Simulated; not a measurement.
# LuO6RuBa2, PBE: a self-consistent calculation at fixed positions

Program: an electronic-structure code (development build), plane waves with its own PAW datasets. The cell is strained, with displaced atoms. It was generated, and needn't be a real material.

## Input

Lengths are in Å, energies in eV and positions fractional. Keys for the starting density, mixing and convergence are left out.

```yaml
crystal:
  lattice:
    - [0.014524, 4.027943, 4.039882]
    - [4.059995, 0.014987, 4.03942]
    - [4.049666, 4.017152, 0.025315]
  atoms:
    - { symbol: Lu, position: [0.005547, 0.991653, 0.991645] }
    - { symbol: O, position: [0.711789, 0.273729, 0.267697] }
    - { symbol: O, position: [0.249127, 0.737649, 0.259846] }
    - { symbol: O, position: [0.250648, 0.75602, 0.73119] }
    - { symbol: O, position: [0.716479, 0.29012, 0.738716] }
    - { symbol: O, position: [0.258254, 0.260793, 0.723018] }
    - { symbol: O, position: [0.717729, 0.761919, 0.248313] }
    - { symbol: Ru, position: [0.484761, 0.498029, 0.513216] }
    - { symbol: Ba, position: [0.253358, 0.230574, 0.266344] }
    - { symbol: Ba, position: [0.7602, 0.747148, 0.733491] }
kpoints:
  mp_grid: { grid: [4, 4, 4], shift: [0.0, 0.0, 0.0] }
magnetization:
  spin_polarized: false
scf:
  occupations: { method: gaussian, width: 0.0231 }
  lower_state_search: "off"
hamiltonian:
  pseudopotentials: { kind: paw }
  xc: pbe
basis:
  ecutwfc: 420
```

## Result

- Free energy: -35923.0036 eV per cell, -3592.3004 eV per atom (its zero depends on the PAW datasets)
- Energy extrapolated to zero smearing: -35923.0026 eV per cell
- Valence electrons: 97
- k-points at the start of the run: 36
- Spin: not polarised

Electrons near each atom are the smooth valence density's integral over a sphere (radii in Å: Lu 1.40, O 0.95, Ru 1.40, Ba 1.40). The spheres may overlap, only waves up to 11 Å⁻¹ are summed, and the values aren't ionic charges.

| Atom | Electrons |
|---|---|
| Lu 1 | 23.66 |
| O 2 | 5.72 |
| O 3 | 5.75 |
| O 4 | 5.79 |
| O 5 | 5.77 |
| O 6 | 5.78 |
| O 7 | 5.73 |
| Ru 8 | 16.34 |
| Ba 9 | 7.45 |
| Ba 10 | 7.44 |

Long-wave Fourier components of the smooth valence density, as its integral over the cell times exp(-iG·r), in electrons:

| h k l | d, Å | Re | Im |
|---|---|---|---|
| 1 1 1 | 4.674 | 7.67 | 1.10 |
| 1 0 0 | 4.652 | 4.92 | -2.30 |
| 0 1 0 | 4.651 | 6.68 | 1.25 |
| 0 0 1 | 4.635 | 4.34 | 1.96 |
| 0 1 1 | 4.048 | 31.2 | 0.77 |
| 1 1 0 | 4.027 | 31.2 | 1.74 |
| 1 0 1 | 4.015 | 31.2 | 2.77 |
| 1 2 1 | 2.864 | 23.1 | 2.85 |
| 2 1 1 | 2.852 | 23.4 | 0.23 |
| 1 1 2 | 2.852 | 23.0 | 2.77 |
| 1 -1 0 | 2.849 | 23.7 | -3.59 |
| 1 0 -1 | 2.846 | 23.3 | -0.07 |
| 0 1 -1 | 2.834 | 23.3 | 2.61 |
| 1 2 2 | 2.444 | 9.51 | 2.81 |

This state isn't known to be the ground state.
